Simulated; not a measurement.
# Au4Se7Na4, r2SCAN: a self-consistent calculation at fixed positions

Program: an electronic-structure code (development build), plane waves with its own PAW datasets. The cell is a crystal's, with a point defect. It was generated, and needn't be a real material.

## Input

Lengths are in Å, energies in eV and positions fractional. Keys for the starting density, mixing and convergence are left out.

```yaml
crystal:
  lattice:
    - [6.785801, 0.002576, -0.039629]
    - [0.003085, 8.314302, -0.007585]
    - [-1.751291, -0.006527, 6.477399]
  atoms:
    - { symbol: Au, position: [0.229522, 0.634749, 0.013302] }
    - { symbol: Au, position: [0.78811, 0.138254, 0.506383] }
    - { symbol: Au, position: [0.753348, 0.376322, 0.993623] }
    - { symbol: Au, position: [0.18523, 0.851189, 0.490893] }
    - { symbol: Se, position: [0.408037, 0.836154, 0.271826] }
    - { symbol: Se, position: [0.598004, 0.333126, 0.249477] }
    - { symbol: Se, position: [0.604858, 0.158779, 0.77064] }
    - { symbol: Se, position: [0.443144, 0.688809, 0.736869] }
    - { symbol: Na, position: [0.277124, 0.358251, 0.482603] }
    - { symbol: Na, position: [0.744483, 0.868086, 0.027106] }
    - { symbol: Na, position: [0.719299, 0.643105, 0.502997] }
    - { symbol: Na, position: [0.242787, 0.125507, 0.007432] }
    - { symbol: Se, position: [0.985214, 0.574739, 0.205432] }
    - { symbol: Se, position: [0.018906, 0.100979, 0.273753] }
    - { symbol: Se, position: [0.982821, 0.912513, 0.7158] }
kpoints:
  mp_grid: { grid: [3, 2, 3], shift: [0.0, 0.5, 0.0] }
magnetization:
  spin_polarized: false
scf:
  occupations: { method: gaussian, width: 0.0873 }
  lower_state_search: "off"
hamiltonian:
  pseudopotentials: { kind: paw }
  xc: r2scan
basis:
  ecutwfc: 500
```

## Result

- Free energy: -96961.9922 eV per cell, -6464.1328 eV per atom (its zero depends on the PAW datasets)
- Energy extrapolated to zero smearing: -96961.9922 eV per cell
- Valence electrons: 224
- k-points at the start of the run: 9
- Spin: not polarised

Electrons near each atom are the smooth valence density's integral over a sphere (radii in Å: Au 1.40, Se 1.40, Na 1.40). The spheres may overlap, only waves up to 11 Å⁻¹ are summed, and the values aren't ionic charges.

| Atom | Electrons |
|---|---|
| Au 1 | 17.85 |
| Au 2 | 18.00 |
| Au 3 | 18.07 |
| Au 4 | 18.08 |
| Se 5 | 15.17 |
| Se 6 | 15.27 |
| Se 7 | 15.21 |
| Se 8 | 15.07 |
| Na 9 | 8.22 |
| Na 10 | 8.27 |
| Na 11 | 8.29 |
| Na 12 | 8.27 |
| Se 13 | 15.17 |
| Se 14 | 15.08 |
| Se 15 | 15.21 |

Long-wave Fourier components of the smooth valence density, as the integral over the cell of the density times exp(-iG·r), in electrons:

| h k l | d, Å | Re | Im |
|---|---|---|---|
| 0 1 0 | 8.314 | 13.1 | 8.86 |
| 1 0 0 | 6.540 | 4.46 | 6.50 |
| 0 0 1 | 6.467 | -2.58 | -17.7 |
| 1 0 -1 | 5.370 | 3.76 | 17.0 |
| 1 1 0 | 5.141 | 61.3 | 2.83 |
| 1 -1 0 | 5.140 | -30.2 | -7.56 |
| 0 1 -1 | 5.109 | -19.9 | -16.7 |
| 0 1 1 | 5.100 | -36.1 | 11.5 |
| 1 1 -1 | 4.514 | 4.51 | -9.33 |
| 1 -1 -1 | 4.507 | -6.57 | -16.5 |
| 0 2 0 | 4.157 | -21.8 | -9.86 |
| 1 0 1 | 4.086 | -11.8 | -11.7 |
| 1 -1 1 | 3.668 | -24.5 | 4.98 |
| 1 1 1 | 3.666 | -34.1 | 12.0 |

This state isn't known to be the ground state.
